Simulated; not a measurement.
# Co2I4, PBE: a self-consistent calculation at fixed positions

Program: an electronic-structure code (development build), plane waves with its own PAW datasets. The cell is strained, with displaced atoms. It was generated, and needn't be a real material.

## Input

Lengths are in Å, energies in eV and positions fractional. Keys for the starting density, mixing and convergence are left out.

```yaml
crystal:
  lattice:
    - [5.924925, 3.484408, -0.059303]
    - [-1.944422, 3.431489, -0.03619]
    - [-0.019407, -0.081379, 6.592079]
  atoms:
    - { symbol: Co, position: [0.015204, 0.978798, 0.994235] }
    - { symbol: Co, position: [0.49668, 0.525469, 0.996159] }
    - { symbol: I, position: [0.175595, 0.46884, 0.233436] }
    - { symbol: I, position: [0.667818, 0.997984, 0.227655] }
    - { symbol: I, position: [0.345758, 0.008927, 0.762916] }
    - { symbol: I, position: [0.864147, 0.469493, 0.758802] }
kpoints:
  mp_grid: { grid: [3, 5, 3], shift: [0.5, 0.5, 0.5] }
magnetization:
  spin_polarized: false
scf:
  occupations: { method: gaussian, width: 0.0231 }
  lower_state_search: "off"
hamiltonian:
  pseudopotentials: { kind: paw }
  xc: pbe
basis:
  ecutwfc: 420
```

## Result

- Free energy: -40303.1738 eV per cell, -6717.1956 eV per atom (its zero depends on the PAW datasets)
- Energy extrapolated to zero smearing: -40303.1727 eV per cell
- Valence electrons: 102
- k-points at the start of the run: 23
- Spin: not polarised

Electrons near each atom are the smooth valence density's integral over a sphere (radii in Å: Co 1.39, I 1.40). The spheres may overlap, only waves up to 11 Å⁻¹ are summed, and the values aren't ionic charges.

| Atom | Electrons |
|---|---|
| Co 1 | 16.31 |
| Co 2 | 16.31 |
| I 3 | 15.05 |
| I 4 | 15.05 |
| I 5 | 15.06 |
| I 6 | 15.05 |

Long-wave Fourier components of the smooth valence density, as the integral over the cell of the density times exp(-iG·r), in electrons:

| h k l | d, Å | Re | Im |
|---|---|---|---|
| 1 0 0 | 6.872 | 0.67 | -3.25 |
| 0 0 1 | 6.590 | 37.3 | 1.11 |
| 1 0 -1 | 4.798 | -1.13 | -3.67 |
| 1 0 1 | 4.716 | 0.12 | 0.30 |
| 0 1 0 | 3.943 | 0.48 | -1.12 |
| 1 1 0 | 3.444 | 1.55 | -1.42 |
| 2 0 0 | 3.436 | 8.56 | 0.94 |
| 0 1 -1 | 3.411 | 0.16 | 3.36 |
| 1 -1 0 | 3.397 | 3.15 | 3.50 |
| 0 1 1 | 3.357 | 1.37 | 3.64 |
| 0 0 2 | 3.295 | -16.3 | -0.71 |
| 1 1 -1 | 3.083 | -10.9 | -1.16 |
| 2 0 -1 | 3.068 | 60.0 | -9.58 |
| 1 -1 1 | 3.028 | 56.4 | -4.30 |

This state isn't known to be the ground state. Spin polarisation was switched off, and a magnetic state may lie much lower.
